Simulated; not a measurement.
# V2, PBE: a self-consistent calculation at fixed positions

Program: an electronic-structure code (development build), plane waves with its own PAW datasets. The system is an isolated atom, molecule or cluster in a periodic box.

## Input

Lengths are in Å, energies in eV and positions fractional. Keys for the starting density, mixing and convergence are left out.

```yaml
crystal:
  lattice:
    - [9.532353, 0.0, 0.0]
    - [0.0, 9.000419, 0.0]
    - [0.0, 0.0, 9.970239]
  atoms:
    - { symbol: V, position: [0.060468, 0.875952, 0.534021] }
    - { symbol: V, position: [0.977919, 0.600509, 0.469391] }
kpoints:
  mp_grid: { grid: [1, 1, 1], shift: [0.0, 0.0, 0.0] }
magnetization:
  spin_polarized: false
scf:
  occupations: { method: fermi_dirac }
  lower_state_search: "off"
hamiltonian:
  pseudopotentials: { kind: paw }
  xc: pbe
basis:
  ecutwfc: 420
```

## Result

- Free energy: -5812.8541 eV per cell, -2906.4270 eV per atom (its zero depends on the PAW datasets)
- Energy extrapolated to zero smearing: -5812.5249 eV per cell
- Valence electrons: 26
- k-points at the start of the run: 1
- Spin: not polarised

Electrons near each atom are the smooth valence density's integral over a sphere (radii in Å: V 1.40). The spheres may overlap, only waves up to 11 Å⁻¹ are summed, and the values aren't ionic charges.

| Atom | Electrons |
|---|---|
| V 1 | 11.62 |
| V 2 | 11.62 |

Long-wave Fourier components of the smooth valence density, as its integral over the cell times exp(-iG·r), in electrons:

| h k l | d, Å | Re | Im |
|---|---|---|---|
| 0 0 1 | 9.970 | -24.1 | 0.26 |
| 1 0 0 | 9.532 | 23.5 | -2.85 |
| 0 1 0 | 9.000 | -1.19 | 16.0 |
| 1 0 1 | 6.890 | -20.8 | 2.74 |
| 1 0 -1 | 6.890 | -23.1 | 2.55 |
| 0 1 1 | 6.681 | 0.73 | -11.5 |
| 0 1 -1 | 6.681 | 1.56 | -18.3 |
| 1 1 0 | 6.544 | 0.48 | 10.3 |
| 1 -1 0 | 6.544 | -3.68 | -18.7 |
| 1 1 1 | 5.471 | -0.33 | -5.78 |
| 1 1 -1 | 5.471 | -0.49 | -13.5 |
| 1 -1 1 | 5.471 | 4.14 | 19.9 |
| 1 -1 -1 | 5.471 | 2.81 | 15.1 |
| 0 0 2 | 4.985 | 19.7 | -0.42 |

This state isn't known to be the ground state.
